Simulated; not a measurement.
# B3NaBa4N6, BLYP: a self-consistent calculation at fixed positions

Program: an electronic-structure code (development build), plane waves with its own PAW datasets. The cell is strained, with displaced atoms. It was generated, and needn't be a real material.

## Input

Lengths are in Å, energies in eV and positions fractional. Keys for the starting density, mixing and convergence are left out.

```yaml
crystal:
  lattice:
    - [-4.110959, 4.144129, 3.931426]
    - [4.114851, -4.135739, 3.926928]
    - [3.870936, 3.895716, -3.923036]
  atoms:
    - { symbol: B, position: [0.005544, 0.495259, 0.500277] }
    - { symbol: B, position: [0.513363, 0.017191, 0.510857] }
    - { symbol: B, position: [0.503904, 0.50006, 0.020355] }
    - { symbol: Na, position: [0.99231, 0.98033, 0.008101] }
    - { symbol: Ba, position: [0.486229, 0.478713, 0.484458] }
    - { symbol: Ba, position: [0.498118, 0.995144, 0.013746] }
    - { symbol: Ba, position: [0.008077, 0.021827, 0.504835] }
    - { symbol: Ba, position: [0.005921, 0.515076, 0.018723] }
    - { symbol: "N", position: [0.002583, 0.347434, 0.340567] }
    - { symbol: "N", position: [0.325885, 0.00573, 0.348108] }
    - { symbol: "N", position: [0.996366, 0.672959, 0.657345] }
    - { symbol: "N", position: [0.636105, 0.981943, 0.664226] }
    - { symbol: "N", position: [0.327492, 0.308883, 0.015148] }
    - { symbol: "N", position: [0.663463, 0.686032, 0.007509] }
kpoints:
  mp_grid: { grid: [3, 3, 4], shift: [0.5, 0.5, 0.5] }
magnetization:
  spin_polarized: false
scf:
  occupations: { method: fermi_dirac }
  lower_state_search: "off"
hamiltonian:
  pseudopotentials: { kind: paw }
  xc: blyp
basis:
  ecutwfc: 420
```

## Result

- Free energy: -28158.2197 eV per cell, -2011.3014 eV per atom (its zero depends on the PAW datasets)
- Energy extrapolated to zero smearing: -28158.2197 eV per cell
- Valence electrons: 88
- k-points at the start of the run: 18
- Spin: not polarised

Electrons near each atom are the smooth valence density's integral over a sphere (radii in Å: B 1.15, Na 1.40, Ba 1.40, N 1.02). The spheres may overlap, only waves up to 11 Å⁻¹ are summed, and the values aren't ionic charges.

| Atom | Electrons |
|---|---|
| B 1 | 4.78 |
| B 2 | 4.55 |
| B 3 | 3.88 |
| Na 4 | 8.33 |
| Ba 5 | 7.42 |
| Ba 6 | 7.40 |
| Ba 7 | 7.40 |
| Ba 8 | 7.37 |
| N 9 | 5.26 |
| N 10 | 5.07 |
| N 11 | 5.00 |
| N 12 | 5.12 |
| N 13 | 4.98 |
| N 14 | 4.97 |

Long-wave Fourier components of the smooth valence density, as the integral over the cell of the density times exp(-iG·r), in electrons:

| h k l | d, Å | Re | Im |
|---|---|---|---|
| 1 -1 0 | 5.835 | 5.64 | -1.20 |
| 1 0 0 | 5.622 | 5.28 | -1.50 |
| 0 1 -1 | 5.610 | 7.31 | 1.58 |
| 0 1 0 | 5.601 | 6.70 | 0.32 |
| 1 0 -1 | 5.595 | 5.65 | 1.58 |
| 0 0 1 | 5.496 | 4.70 | -2.88 |
| 1 -1 1 | 4.014 | 4.83 | -1.11 |
| 1 -1 -1 | 3.987 | 5.08 | 0.45 |
| 1 1 -1 | 3.929 | 3.44 | 1.60 |
| 2 -1 0 | 3.331 | -6.43 | -1.27 |
| 1 -2 1 | 3.327 | -4.27 | -2.10 |
| 1 -2 0 | 3.318 | -3.83 | 0.19 |
| 2 -1 -1 | 3.318 | -6.55 | -2.57 |
| 2 0 -1 | 3.260 | -6.93 | 0.24 |

This state isn't known to be the ground state.
